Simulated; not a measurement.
# Ga8C6, a composed functional: a self-consistent calculation at fixed positions

Program: an electronic-structure code (development build), plane waves with its own PAW datasets. The cell is a known structure type with other elements put in, at an estimated volume. It was generated, and needn't be a real material.

## Input

Lengths are in Å, energies in eV and positions fractional. Keys for the starting density, mixing and convergence are left out.

```yaml
crystal:
  lattice:
    - [3.920742, 0.0, 0.0]
    - [1.960371, -4.34745, 0.0]
    - [0.0, 0.0, -11.483449]
  atoms:
    - { symbol: Ga, position: [0.4805, 0.039, 0.75] }
    - { symbol: Ga, position: [0.5195, 0.961, 0.25] }
    - { symbol: Ga, position: [0.1922, 0.6156, 0.61037] }
    - { symbol: Ga, position: [0.8078, 0.3844, 0.11037] }
    - { symbol: Ga, position: [0.8078, 0.3844, 0.38963] }
    - { symbol: Ga, position: [0.1922, 0.6156, 0.88963] }
    - { symbol: C, position: [0.8847, 0.2306, 0.87657] }
    - { symbol: C, position: [0.1153, 0.7694, 0.37657] }
    - { symbol: C, position: [0.1153, 0.7694, 0.12343] }
    - { symbol: C, position: [0.8847, 0.2306, 0.62343] }
    - { symbol: Ga, position: [0.5, 0.0, 0.5] }
    - { symbol: Ga, position: [0.5, 0.0, 0.0] }
    - { symbol: C, position: [0.7844, 0.4312, 0.75] }
    - { symbol: C, position: [0.2156, 0.5688, 0.25] }
kpoints:
  mp_grid: { grid: [5, 4, 2], shift: [0.5, 0.0, 0.5] }
magnetization:
  spin_polarized: false
scf:
  occupations: { method: fermi_dirac }
  lower_state_search: "off"
hamiltonian:
  pseudopotentials: { kind: paw }
  xc: { exchange: { b88: 0.69, rpw86: 0.31 }, correlation: lyp }
basis:
  ecutwfc: 420
```

## Result

- Free energy: -31889.8882 eV per cell, -2277.8492 eV per atom (its zero depends on the PAW datasets)
- Energy extrapolated to zero smearing: -31889.7656 eV per cell
- Valence electrons: 128
- k-points at the start of the run: 11
- Spin: not polarised

Electrons near each atom are the smooth valence density's integral over a sphere (radii in Å: Ga 1.40, C 1.06). The spheres may overlap, only waves up to 11 Å⁻¹ are summed, and the values aren't ionic charges.

| Atom | Electrons |
|---|---|
| Ga 1 | 11.90 |
| Ga 2 | 11.90 |
| Ga 3 | 11.81 |
| Ga 4 | 11.81 |
| Ga 5 | 11.81 |
| Ga 6 | 11.81 |
| C 7 | 3.47 |
| C 8 | 3.47 |
| C 9 | 3.47 |
| C 10 | 3.47 |
| Ga 11 | 11.85 |
| Ga 12 | 11.85 |
| C 13 | 3.65 |
| C 14 | 3.65 |

Long-wave Fourier components of the smooth valence density, as its integral over the cell times exp(-iG·r), in electrons:

| h k l | d, Å | Re | Im |
|---|---|---|---|
| 0 0 2 | 5.742 | 1.99 | 0.00 |
| 0 1 0 | 4.347 | 6.13 | 0.00 |
| 0 1 1 | 4.066 | -2.02 | 0.00 |
| 0 1 -1 | 4.066 | 2.02 | 0.00 |
| 1 0 0 | 3.574 | -16.0 | 0.00 |
| 1 1 0 | 3.574 | -16.0 | 0.00 |
| 0 1 2 | 3.466 | 0.09 | 0.00 |
| 0 1 -2 | 3.466 | 0.09 | 0.00 |
| 1 0 1 | 3.413 | 15.5 | 0.00 |
| 1 0 -1 | 3.413 | -15.5 | 0.00 |
| 1 1 1 | 3.413 | -15.5 | 0.00 |
| 1 1 -1 | 3.413 | 15.5 | 0.00 |
| 1 0 2 | 3.034 | 1.51 | 0.00 |
| 1 0 -2 | 3.034 | 1.51 | 0.00 |

This state isn't known to be the ground state.
